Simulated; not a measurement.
# Mg2Ce2, PBE: a self-consistent calculation at fixed positions

Program: an electronic-structure code (development build), plane waves with its own PAW datasets. The cell is strained, with displaced atoms. It was generated, and needn't be a real material.

## Input

Lengths are in Å, energies in eV and positions fractional. Keys for the starting density, mixing and convergence are left out.

```yaml
crystal:
  lattice:
    - [3.955029, 0.057263, -3.971544]
    - [-0.017323, 4.004138, -0.074586]
    - [3.797519, -0.091908, 3.814033]
  atoms:
    - { symbol: Mg, position: [0.985691, 0.025082, 0.97027] }
    - { symbol: Mg, position: [0.51246, 0.983603, 0.474173] }
    - { symbol: Ce, position: [0.000933, 0.456306, 0.522994] }
    - { symbol: Ce, position: [0.518372, 0.480627, 0.992101] }
kpoints:
  mp_grid: { grid: [3, 5, 4], shift: [0.0, 0.5, 0.0] }
magnetization:
  spin_polarized: false
scf:
  occupations: { method: fermi_dirac, width: 0.0395 }
  lower_state_search: "off"
hamiltonian:
  pseudopotentials: { kind: paw }
  xc: pbe
basis:
  ecutwfc: 420
```

## Result

- Free energy: -16998.0260 eV per cell, -4249.5065 eV per atom (its zero depends on the PAW datasets)
- Energy extrapolated to zero smearing: -16997.9945 eV per cell
- Valence electrons: 44
- k-points at the start of the run: 31
- Spin: not polarised

Electrons near each atom are the smooth valence density's integral over a sphere (radii in Å: Mg 1.40, Ce 1.40). The spheres may overlap, only waves up to 11 Å⁻¹ are summed, and the values aren't ionic charges.

| Atom | Electrons |
|---|---|
| Mg 1 | 8.96 |
| Mg 2 | 8.92 |
| Ce 3 | 9.30 |
| Ce 4 | 9.30 |

Long-wave Fourier components of the smooth valence density, as its integral over the cell times exp(-iG·r), in electrons:

| h k l | d, Å | Re | Im |
|---|---|---|---|
| 1 0 0 | 5.604 | 0.06 | 2.47 |
| 0 0 1 | 5.380 | 0.05 | 1.89 |
| 0 1 0 | 4.002 | 2.77 | -3.11 |
| 1 0 -1 | 3.888 | 2.77 | -2.51 |
| 1 0 1 | 3.874 | 2.67 | 4.27 |
| 1 1 0 | 3.288 | 0.18 | -2.06 |
| 0 1 -1 | 3.263 | -0.87 | -0.34 |
| 1 -1 0 | 3.226 | -0.07 | 3.32 |
| 0 1 1 | 3.161 | 0.29 | -1.88 |
| 1 1 -1 | 2.843 | 21.3 | -1.23 |
| 2 0 0 | 2.802 | 21.4 | -0.80 |
| 1 -1 1 | 2.797 | 20.6 | 0.37 |
| 1 1 1 | 2.770 | 21.2 | 2.79 |
| 1 -1 -1 | 2.737 | 20.6 | -3.47 |

This state isn't known to be the ground state.
